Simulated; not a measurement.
# Ge2Fe2Dy, a composed functional: a self-consistent calculation at fixed positions

Program: an electronic-structure code (development build), plane waves with its own PAW datasets. The cell is strained, with displaced atoms. It was generated, and needn't be a real material.

## Input

Lengths are in Å, energies in eV and positions fractional. Keys for the starting density, mixing and convergence are left out.

```yaml
crystal:
  lattice:
    - [0.000121, 3.992633, -0.00015]
    - [3.992781, 0.000121, 0.000343]
    - [1.995998, 1.996574, -5.270307]
  atoms:
    - { symbol: Ge, position: [0.380587, 0.364147, 0.233579] }
    - { symbol: Ge, position: [0.595772, 0.63849, 0.764935] }
    - { symbol: Fe, position: [0.683146, 0.262648, 0.513978] }
    - { symbol: Fe, position: [0.24727, 0.751436, 0.489866] }
    - { symbol: Dy, position: [0.973835, 0.010361, 0.009164] }
kpoints:
  mp_grid: { grid: [5, 5, 4], shift: [0.5, 0.5, 0.0] }
magnetization:
  spin_polarized: false
scf:
  occupations: { method: gaussian, width: 0.0466 }
  lower_state_search: "off"
hamiltonian:
  pseudopotentials: { kind: paw }
  xc:
    exchange: { pbe: { weight: 1.0, kappa: 1.193, mu: 0.1582 } }
    correlation: pbe
basis:
  ecutwfc: 420
```

## Result

- Free energy: -27983.5249 eV per cell, -5596.7050 eV per atom (its zero depends on the PAW datasets)
- Energy extrapolated to zero smearing: -27983.4844 eV per cell
- Valence electrons: 80
- k-points at the start of the run: 51
- Spin: not polarised

Electrons near each atom are the smooth valence density's integral over a sphere (radii in Å: Ge 1.40, Fe 1.40, Dy 1.40). The spheres may overlap, only waves up to 11 Å⁻¹ are summed, and the values aren't ionic charges.

| Atom | Electrons |
|---|---|
| Ge 1 | 13.33 |
| Ge 2 | 13.30 |
| Fe 3 | 15.79 |
| Fe 4 | 15.78 |
| Dy 5 | 17.87 |

Long-wave Fourier components of the smooth valence density, as its integral over the cell times exp(-iG·r), in electrons:

| h k l | d, Å | Re | Im |
|---|---|---|---|
| 0 0 1 | 5.270 | -9.27 | -0.61 |
| 0 1 0 | 3.734 | -0.46 | -0.80 |
| 1 0 1 | 3.734 | 2.51 | 1.02 |
| 0 1 1 | 3.734 | -0.47 | -1.88 |
| 1 0 0 | 3.734 | -7.52 | 0.01 |
| 1 1 1 | 2.823 | 8.97 | -1.74 |
| 1 -1 0 | 2.823 | 9.34 | -1.33 |
| 0 1 -1 | 2.638 | 22.9 | -0.22 |
| 1 0 2 | 2.638 | 21.8 | 1.31 |
| 1 0 -1 | 2.638 | 26.5 | 4.52 |
| 0 1 2 | 2.638 | 16.1 | -1.78 |
| 0 0 2 | 2.635 | 14.5 | -1.98 |
| 1 1 0 | 2.489 | 31.0 | 4.57 |
| 1 -1 1 | 2.489 | 28.5 | 6.69 |

This state isn't known to be the ground state.
